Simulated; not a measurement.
# Ge2SiLu4, PBE: a self-consistent calculation at fixed positions

Program: an electronic-structure code (development build), plane waves with its own PAW datasets. The cell is a known structure type with other elements put in, at an estimated volume. It was generated, and needn't be a real material.

## Input

Lengths are in Å, energies in eV and positions fractional. Keys for the starting density, mixing and convergence are left out.

```yaml
crystal:
  lattice:
    - [5.331982, 0.0, 0.0]
    - [-2.665991, 4.61764, 0.0]
    - [-2.665991, 1.539213, 7.299984]
  atoms:
    - { symbol: Ge, position: [0.40695, 0.59305, 0.22085] }
    - { symbol: Ge, position: [0.26645, 0.73355, 0.79935] }
    - { symbol: Si, position: [0.1244, 0.8756, 0.3732] }
    - { symbol: Lu, position: [0.836, 0.164, 0.508] }
    - { symbol: Lu, position: [0.7006, 0.2994, 0.1018] }
    - { symbol: Lu, position: [0.9967, 0.0033, 0.9901] }
    - { symbol: Lu, position: [0.541, 0.459, 0.623] }
kpoints:
  mp_grid: { grid: [4, 4, 3], shift: [0.0, 0.0, 0.5] }
magnetization:
  spin_polarized: false
scf:
  occupations: { method: fermi_dirac }
  lower_state_search: "off"
hamiltonian:
  pseudopotentials: { kind: paw }
  xc: pbe
basis:
  ecutwfc: 420
```

## Result

- Free energy: -68154.6004 eV per cell, -9736.3715 eV per atom (its zero depends on the PAW datasets)
- Energy extrapolated to zero smearing: -68154.4758 eV per cell
- Valence electrons: 132
- k-points at the start of the run: 17
- Spin: not polarised

Electrons near each atom are the smooth valence density's integral over a sphere (radii in Å: Ge 1.40, Si 1.40, Lu 1.40). The spheres may overlap, only waves up to 11 Å⁻¹ are summed, and the values aren't ionic charges.

| Atom | Electrons |
|---|---|
| Ge 1 | 12.71 |
| Ge 2 | 12.56 |
| Si 3 | 2.98 |
| Lu 4 | 22.91 |
| Lu 5 | 22.92 |
| Lu 6 | 22.83 |
| Lu 7 | 22.80 |

Long-wave Fourier components of the smooth valence density, as its integral over the cell times exp(-iG·r), in electrons:

| h k l | d, Å | Re | Im |
|---|---|---|---|
| 0 0 1 | 7.300 | 6.01 | 2.12 |
| 0 1 0 | 4.518 | -4.27 | -23.3 |
| 1 0 0 | 4.518 | -4.27 | 23.3 |
| 1 -1 -1 | 4.518 | -4.27 | -23.4 |
| 0 1 1 | 4.255 | 5.14 | 7.64 |
| 1 0 -1 | 4.255 | 5.14 | -7.64 |
| 1 -1 0 | 4.255 | 5.14 | 7.64 |
| 0 0 2 | 3.650 | 24.7 | -32.5 |
| 0 1 -1 | 3.530 | 24.5 | 8.97 |
| 1 0 1 | 3.530 | 24.5 | -8.97 |
| 1 -1 -2 | 3.530 | 24.5 | 8.97 |
| 0 1 2 | 3.178 | 6.42 | -6.86 |
| 1 0 -2 | 3.178 | 6.42 | 6.86 |
| 1 -1 1 | 3.178 | 6.42 | -6.86 |

This state isn't known to be the ground state.
